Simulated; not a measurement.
# SrSb2O6, LDA: a self-consistent calculation at fixed positions

Program: an electronic-structure code (development build), plane waves with its own PAW datasets. The cell matches entry 2009657 of the Crystallography Open Database, at 1.044 times its volume per atom.

## Input

Lengths are in Å, energies in eV and positions fractional. Keys for the starting density, mixing and convergence are left out.

```yaml
crystal:
  lattice:
    - [5.34936789, 0.0, 0.0]
    - [-2.67468395, 4.63268611, 0.0]
    - [0.0, 0.0, 5.44423283]
  atoms:
    - { symbol: Sr, position: [0.0, 0.0, 0.0] }
    - { symbol: Sb, position: [0.33333, 0.66667, 0.5] }
    - { symbol: Sb, position: [0.66667, 0.33333, 0.5] }
    - { symbol: O, position: [0.3798, 0.0, 0.3035] }
    - { symbol: O, position: [0.0, 0.3798, 0.3035] }
    - { symbol: O, position: [0.6202, 0.6202, 0.3035] }
    - { symbol: O, position: [0.0, 0.6202, 0.6965] }
    - { symbol: O, position: [0.6202, 0.0, 0.6965] }
    - { symbol: O, position: [0.3798, 0.3798, 0.6965] }
kpoints:
  mp_grid: { grid: [4, 4, 4], shift: [0.0, 0.0, 0.0] }
magnetization:
  spin_polarized: false
scf:
  occupations: { method: fermi_dirac }
  lower_state_search: "off"
hamiltonian:
  pseudopotentials: { kind: paw }
  xc: lda
basis:
  ecutwfc: 420
```

## Result

- Free energy: -19449.4756 eV per cell, -2161.0528 eV per atom (its zero depends on the PAW datasets)
- Energy extrapolated to zero smearing: -19449.4756 eV per cell
- Valence electrons: 76
- k-points at the start of the run: 13
- Spin: not polarised

Electrons near each atom are the smooth valence density's integral over a sphere (radii in Å: Sr 1.40, Sb 1.40, O 0.95). The spheres may overlap, only waves up to 11 Å⁻¹ are summed, and the values aren't ionic charges.

| Atom | Electrons |
|---|---|
| Sr 1 | 7.96 |
| Sb 2 | 14.04 |
| Sb 3 | 14.04 |
| O 4 | 5.73 |
| O 5 | 5.73 |
| O 6 | 5.73 |
| O 7 | 5.73 |
| O 8 | 5.73 |
| O 9 | 5.73 |

Long-wave Fourier components of the smooth valence density, as its integral over the cell times exp(-iG·r), in electrons:

| h k l | d, Å | Re | Im |
|---|---|---|---|
| 0 0 1 | 5.444 | -27.8 | 0.00 |
| 0 1 0 | 4.633 | -9.44 | 0.00 |
| 1 -1 0 | 4.633 | -9.44 | 0.00 |
| 1 0 0 | 4.633 | -9.44 | 0.00 |
| 0 1 1 | 3.528 | 16.7 | 0.00 |
| 0 1 -1 | 3.528 | 16.7 | 0.00 |
| 1 0 1 | 3.528 | 16.7 | 0.00 |
| 1 0 -1 | 3.528 | 16.7 | 0.00 |
| 1 -1 1 | 3.528 | 16.7 | 0.00 |
| 1 -1 -1 | 3.528 | 16.7 | 0.00 |
| 0 0 2 | 2.722 | 0.68 | 0.00 |
| 1 1 0 | 2.675 | 8.27 | 0.00 |
| 1 -2 0 | 2.675 | 8.27 | 0.00 |
| 2 -1 0 | 2.675 | 8.27 | 0.00 |

This state isn't known to be the ground state.
